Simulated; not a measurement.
# O6Ti2Co2, a composed functional: a self-consistent calculation at fixed positions

Program: an electronic-structure code (development build), plane waves with its own PAW datasets. The cell is a slab in vacuum. It was generated, and needn't be a real material.

## Input

Lengths are in Å, energies in eV and positions fractional. Keys for the starting density, mixing and convergence are left out.

```yaml
crystal:
  lattice:
    - [5.574472, 0.0, 0.0]
    - [-2.353725, 4.488497, 0.0]
    - [0.0, 0.0, 20.74126985]
  atoms:
    - { symbol: O, position: [0.673916, 0.432442, 0.42540163] }
    - { symbol: O, position: [0.788884, 0.073917, 0.51048221] }
    - { symbol: O, position: [0.883833, 0.518797, 0.59018903] }
    - { symbol: O, position: [0.54123, 0.238635, 0.54272546] }
    - { symbol: O, position: [0.441888, 0.603372, 0.45578975] }
    - { symbol: O, position: [0.600291, 0.787719, 0.58557028] }
    - { symbol: Ti, position: [0.524147, 0.051699, 0.45127331] }
    - { symbol: Ti, position: [0.700152, 0.626112, 0.51398924] }
    - { symbol: Co, position: [0.066408, 0.327757, 0.40981097] }
    - { symbol: Co, position: [0.157404, 0.361951, 0.55570529] }
kpoints:
  mp_grid: { grid: [4, 4, 1], shift: [0.5, 0.5, 0.0] }
magnetization:
  spin_polarized: false
scf:
  occupations: { method: fermi_dirac, width: 0.0175 }
  lower_state_search: "off"
hamiltonian:
  pseudopotentials: { kind: paw }
  xc: { exchange: rpw86, correlation: lyp }
efield:
  axis: 3
  dipole_correction: true
  amplitude: 0.195
basis:
  ecutwfc: 420
```

## Result

- Free energy: -18783.6980 eV per cell, -1878.3698 eV per atom (its zero depends on the PAW datasets)
- Energy extrapolated to zero smearing: -18783.6860 eV per cell
- Valence electrons: 94
- k-points at the start of the run: 8
- Spin: not polarised

Electrons near each atom are the smooth valence density's integral over a sphere (radii in Å: O 0.95, Ti 1.40, Co 1.39). The spheres may overlap, only waves up to 11 Å⁻¹ are summed, and the values aren't ionic charges.

| Atom | Electrons |
|---|---|
| O 1 | 5.67 |
| O 2 | 5.64 |
| O 3 | 5.36 |
| O 4 | 5.58 |
| O 5 | 5.70 |
| O 6 | 5.42 |
| Ti 7 | 11.64 |
| Ti 8 | 12.15 |
| Co 9 | 16.02 |
| Co 10 | 15.96 |

Long-wave Fourier components of the smooth valence density, as the integral over the cell of the density times exp(-iG·r), in electrons:

| h k l | d, Å | Re | Im |
|---|---|---|---|
| 0 0 1 | 20.741 | -86.0 | -1.82 |
| 0 0 2 | 10.371 | 64.3 | 2.37 |
| 0 0 3 | 6.914 | -35.6 | -0.99 |
| 0 0 4 | 5.185 | 7.33 | -2.12 |
| 1 0 0 | 4.937 | -2.44 | 8.49 |
| 1 0 1 | 4.803 | 1.96 | -9.30 |
| 1 0 -1 | 4.803 | 5.83 | -7.51 |
| 1 -1 0 | 4.529 | 0.94 | 23.1 |
| 0 1 0 | 4.489 | -22.1 | -21.2 |
| 1 0 2 | 4.458 | -4.92 | 8.68 |
| 1 0 -2 | 4.458 | -10.2 | 7.82 |
| 1 -1 1 | 4.425 | 0.95 | -17.5 |
| 1 -1 -1 | 4.425 | -3.80 | -23.5 |
| 0 1 1 | 4.387 | 13.2 | 17.8 |

This state isn't known to be the ground state. Spin polarisation was switched off, and a magnetic state may lie much lower.
